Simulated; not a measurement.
# PrRuN2, PBE: a self-consistent calculation at fixed positions

Program: an electronic-structure code (development build), plane waves with its own PAW datasets. The cell is a known structure type with other elements put in, at an estimated volume. It was generated, and needn't be a real material.

## Input

Lengths are in Å, energies in eV and positions fractional. Keys for the starting density, mixing and convergence are left out.

```yaml
crystal:
  lattice:
    - [1.552257, -3.858432, 0.0]
    - [0.0, 2.241453, -3.503268]
    - [4.019321, 3.858432, 0.0]
  atoms:
    - { symbol: Pr, position: [0.0, 0.0, 0.0] }
    - { symbol: Ru, position: [0.5, 0.5, 0.5] }
    - { symbol: "N", position: [0.37, 0.63, 0.11] }
    - { symbol: "N", position: [0.63, 0.37, 0.89] }
kpoints:
  mp_grid: { grid: [5, 5, 4], shift: [0.5, 0.5, 0.5] }
magnetization:
  spin_polarized: false
scf:
  occupations: { method: fermi_dirac }
  lower_state_search: "off"
hamiltonian:
  pseudopotentials: { kind: paw }
  xc: pbe
basis:
  ecutwfc: 420
```

## Result

- Free energy: -13580.6188 eV per cell, -3395.1547 eV per atom (its zero depends on the PAW datasets)
- Energy extrapolated to zero smearing: -13580.4378 eV per cell
- Valence electrons: 39
- k-points at the start of the run: 30
- Spin: not polarised

Electrons near each atom are the smooth valence density's integral over a sphere (radii in Å: Pr 1.40, Ru 1.40, N 1.02). The spheres may overlap, only waves up to 11 Å⁻¹ are summed, and the values aren't ionic charges.

| Atom | Electrons |
|---|---|
| Pr 1 | 10.40 |
| Ru 2 | 15.08 |
| N 3 | 4.75 |
| N 4 | 4.75 |

Long-wave Fourier components of the smooth valence density, as its integral over the cell times exp(-iG·r), in electrons:

| h k l | d, Å | Re | Im |
|---|---|---|---|
| 0 0 1 | 5.028 | 2.83 | 0.00 |
| 1 0 0 | 3.503 | -9.26 | 0.00 |
| 1 -1 -1 | 3.503 | -9.26 | 0.00 |
| 0 1 0 | 3.503 | -9.26 | 0.00 |
| 1 -1 0 | 3.250 | 15.9 | 0.00 |
| 1 0 -1 | 3.250 | 15.9 | 0.00 |
| 0 1 1 | 3.250 | 15.9 | 0.00 |
| 1 0 1 | 2.604 | 6.91 | 0.00 |
| 1 -1 -2 | 2.604 | 6.91 | 0.00 |
| 0 1 -1 | 2.604 | 6.91 | 0.00 |
| 0 0 2 | 2.514 | 13.4 | 0.00 |
| 0 1 2 | 2.313 | -0.65 | 0.00 |
| 1 0 -2 | 2.313 | -0.65 | 0.00 |
| 1 -1 1 | 2.313 | -0.66 | 0.00 |

This state isn't known to be the ground state.
